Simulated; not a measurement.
# P2Ir2Ba, PBE: a self-consistent calculation at fixed positions

Program: an electronic-structure code (development build), plane waves with its own PAW datasets. The cell is disordered. It was generated, and needn't be a real material.

## Input

Lengths are in Å, energies in eV and positions fractional. Keys for the starting density, mixing and convergence are left out.

```yaml
crystal:
  lattice:
    - [4.459752, -0.086074, 0.040095]
    - [0.506013, 5.486166, 0.13225]
    - [-0.512779, 0.175506, 4.168574]
  atoms:
    - { symbol: P, position: [0.961504, 0.701362, 0.058177] }
    - { symbol: P, position: [0.113628, 0.684514, 0.578683] }
    - { symbol: Ir, position: [0.603263, 0.558771, 0.415852] }
    - { symbol: Ir, position: [0.949804, 0.153975, 0.40154] }
    - { symbol: Ba, position: [0.429378, 0.035996, 0.946443] }
kpoints:
  mp_grid: { grid: [4, 4, 4], shift: [0.0, 0.5, 0.5] }
magnetization:
  spin_polarized: false
scf:
  occupations: { method: fermi_dirac }
  lower_state_search: "off"
hamiltonian:
  pseudopotentials: { kind: paw }
  xc: pbe
basis:
  ecutwfc: 420
```

## Result

- Free energy: -31329.6603 eV per cell, -6265.9321 eV per atom (its zero depends on the PAW datasets)
- Energy extrapolated to zero smearing: -31329.6105 eV per cell
- Valence electrons: 54
- k-points at the start of the run: 32
- Spin: not polarised

Electrons near each atom are the smooth valence density's integral over a sphere (radii in Å: P 1.39, Ir 1.40, Ba 1.40). The spheres may overlap, only waves up to 11 Å⁻¹ are summed, and the values aren't ionic charges.

| Atom | Electrons |
|---|---|
| P 1 | 4.82 |
| P 2 | 5.02 |
| Ir 3 | 15.95 |
| Ir 4 | 15.83 |
| Ba 5 | 7.58 |

Long-wave Fourier components of the smooth valence density, as its integral over the cell times exp(-iG·r), in electrons:

| h k l | d, Å | Re | Im |
|---|---|---|---|
| 0 1 0 | 5.486 | -0.86 | -1.45 |
| 1 0 0 | 4.418 | 2.05 | 8.27 |
| 0 0 1 | 4.168 | -16.0 | -11.6 |
| 1 1 0 | 3.583 | 10.3 | -13.6 |
| 0 1 1 | 3.424 | 4.66 | 6.10 |
| 1 -1 0 | 3.314 | 8.43 | 1.96 |
| 1 0 -1 | 3.228 | -10.3 | -5.50 |
| 0 1 -1 | 3.222 | 10.4 | 0.65 |
| 1 0 1 | 2.867 | 2.59 | -9.66 |
| 1 1 -1 | 2.794 | -6.74 | 17.8 |
| 1 -1 -1 | 2.771 | -15.0 | -0.16 |
| 0 2 0 | 2.743 | 3.87 | -17.7 |
| 1 1 1 | 2.646 | -19.5 | 3.40 |
| 1 -1 1 | 2.447 | -5.60 | -12.0 |

This state isn't known to be the ground state.
